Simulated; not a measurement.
# P6Sr6, LDA: a self-consistent calculation at fixed positions

Program: an electronic-structure code (development build), plane waves with its own PAW datasets. The cell is a known structure type with other elements put in, at an estimated volume, with no exact symmetry. It was generated, and needn't be a real material.

## Input

Lengths are in Å, energies in eV and positions fractional. Keys for the starting density, mixing and convergence are left out.

```yaml
crystal:
  lattice:
    - [3.99561212, 7.04875089, 0.02536132]
    - [-3.92915255, 7.01038035, 0.02323514]
    - [0.00159414, 0.02104642, 6.08772259]
  atoms:
    - { symbol: P, position: [0.339379, 0.323321, 0.214865] }
    - { symbol: P, position: [0.324921, 0.329663, 0.828624] }
    - { symbol: P, position: [0.653018, 0.662176, 0.200217] }
    - { symbol: P, position: [0.677014, 0.671242, 0.79586] }
    - { symbol: P, position: [0.988084, 0.00833, 0.324398] }
    - { symbol: P, position: [0.01546, 0.003222, 0.688377] }
    - { symbol: Sr, position: [0.300884, 0.69234, 0.004522] }
    - { symbol: Sr, position: [0.716295, 0.974783, 0.001881] }
    - { symbol: Sr, position: [0.002715, 0.302042, 0.992664] }
    - { symbol: Sr, position: [0.631341, 0.365401, 0.475182] }
    - { symbol: Sr, position: [0.35501, 0.008193, 0.509358] }
    - { symbol: Sr, position: [0.993409, 0.618798, 0.522102] }
kpoints:
  mp_grid: { grid: [3, 3, 3], shift: [0.0, 0.0, 0.0] }
magnetization:
  spin_polarized: false
scf:
  occupations: { method: fermi_dirac }
  lower_state_search: "off"
hamiltonian:
  pseudopotentials: { kind: paw }
  xc: lda
basis:
  ecutwfc: 420
```

## Result

- Free energy: -25034.4428 eV per cell, -2086.2036 eV per atom (its zero depends on the PAW datasets)
- Energy extrapolated to zero smearing: -25034.4375 eV per cell
- Valence electrons: 90
- k-points at the start of the run: 14
- Spin: not polarised

Electrons near each atom are the smooth valence density's integral over a sphere (radii in Å: P 1.39, Sr 1.40). The spheres may overlap, only waves up to 11 Å⁻¹ are summed, and the values aren't ionic charges.

| Atom | Electrons |
|---|---|
| P 1 | 4.47 |
| P 2 | 4.48 |
| P 3 | 4.42 |
| P 4 | 4.44 |
| P 5 | 4.55 |
| P 6 | 4.57 |
| Sr 7 | 8.09 |
| Sr 8 | 8.09 |
| Sr 9 | 8.12 |
| Sr 10 | 8.06 |
| Sr 11 | 8.07 |
| Sr 12 | 8.05 |

Long-wave Fourier components of the smooth valence density, as its integral over the cell times exp(-iG·r), in electrons:

| h k l | d, Å | Re | Im |
|---|---|---|---|
| 1 1 0 | 7.029 | -1.26 | -1.12 |
| 1 0 0 | 6.932 | 1.48 | -0.21 |
| 0 1 0 | 6.875 | -0.39 | -0.31 |
| 0 0 1 | 6.088 | 2.09 | 0.14 |
| 1 1 1 | 4.618 | 0.45 | -1.62 |
| 1 1 -1 | 4.586 | -0.73 | 4.00 |
| 1 0 1 | 4.583 | 1.46 | 2.66 |
| 1 0 -1 | 4.565 | -0.74 | -2.85 |
| 0 1 1 | 4.564 | -1.61 | 2.15 |
| 0 1 -1 | 4.551 | 1.35 | 0.97 |
| 2 1 0 | 4.051 | -1.93 | -0.72 |
| 1 2 0 | 4.017 | -0.46 | -0.34 |
| 1 -1 0 | 3.962 | 1.83 | 0.37 |
| 2 2 0 | 3.515 | 3.10 | -0.29 |

This state isn't known to be the ground state.
